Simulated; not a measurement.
# SiS, r2SCAN: a self-consistent calculation at fixed positions

Program: an electronic-structure code (development build), plane waves with its own PAW datasets. The cell is a known structure type with other elements put in, then strained and with its atoms displaced. It was generated, and needn't be a real material.

## Input

Lengths are in Å, energies in eV and positions fractional. Keys for the starting density, mixing and convergence are left out.

```yaml
crystal:
  lattice:
    - [0.004181, 2.555744, 2.554486]
    - [2.557334, -0.00021, 2.558877]
    - [2.559061, 2.561863, -0.001938]
  atoms:
    - { symbol: Si, position: [0.011764, 0.039906, 0.972869] }
    - { symbol: S, position: [0.541839, 0.527871, 0.435056] }
kpoints:
  mp_grid: { grid: [6, 6, 6], shift: [0.0, 0.0, 0.0] }
magnetization:
  spin_polarized: false
scf:
  occupations: { method: methfessel_paxton, width: 0.0107 }
  lower_state_search: "off"
hamiltonian:
  pseudopotentials: { kind: paw }
  xc: r2scan
basis:
  ecutwfc: 500
```

## Result

- Free energy: -1544.6300 eV per cell, -772.3150 eV per atom (its zero depends on the PAW datasets)
- Energy extrapolated to zero smearing: -1544.6300 eV per cell
- Valence electrons: 10
- k-points at the start of the run: 112
- Spin: not polarised

Electrons near each atom are the smooth valence density's integral over a sphere (radii in Å: Si 1.40, S 1.32). The spheres may overlap, only waves up to 11 Å⁻¹ are summed, and the values aren't ionic charges.

| Atom | Electrons |
|---|---|
| Si 1 | 3.14 |
| S 2 | 5.43 |

Long-wave Fourier components of the smooth valence density, as the integral over the cell of the density times exp(-iG·r), in electrons:

| h k l | d, Å | Re | Im |
|---|---|---|---|
| 0 0 1 | 2.957 | -1.39 | -0.83 |
| 0 1 0 | 2.954 | -1.56 | 0.21 |
| 1 1 1 | 2.954 | -1.58 | -0.06 |
| 1 0 0 | 2.948 | -1.49 | 0.57 |
| 1 0 1 | 2.559 | 2.43 | 0.34 |
| 1 1 0 | 2.558 | 2.23 | -1.00 |
| 0 1 1 | 2.556 | 2.39 | 0.44 |
| 0 1 -1 | 1.811 | 0.27 | -0.21 |
| 1 1 2 | 1.810 | 0.29 | 0.17 |
| 1 2 1 | 1.809 | 0.33 | -0.04 |
| 1 0 -1 | 1.807 | 0.21 | -0.25 |
| 2 1 1 | 1.807 | 0.30 | -0.10 |
| 1 -1 0 | 1.806 | 0.32 | -0.07 |
| 1 0 2 | 1.545 | -0.15 | -0.08 |

This state isn't known to be the ground state.
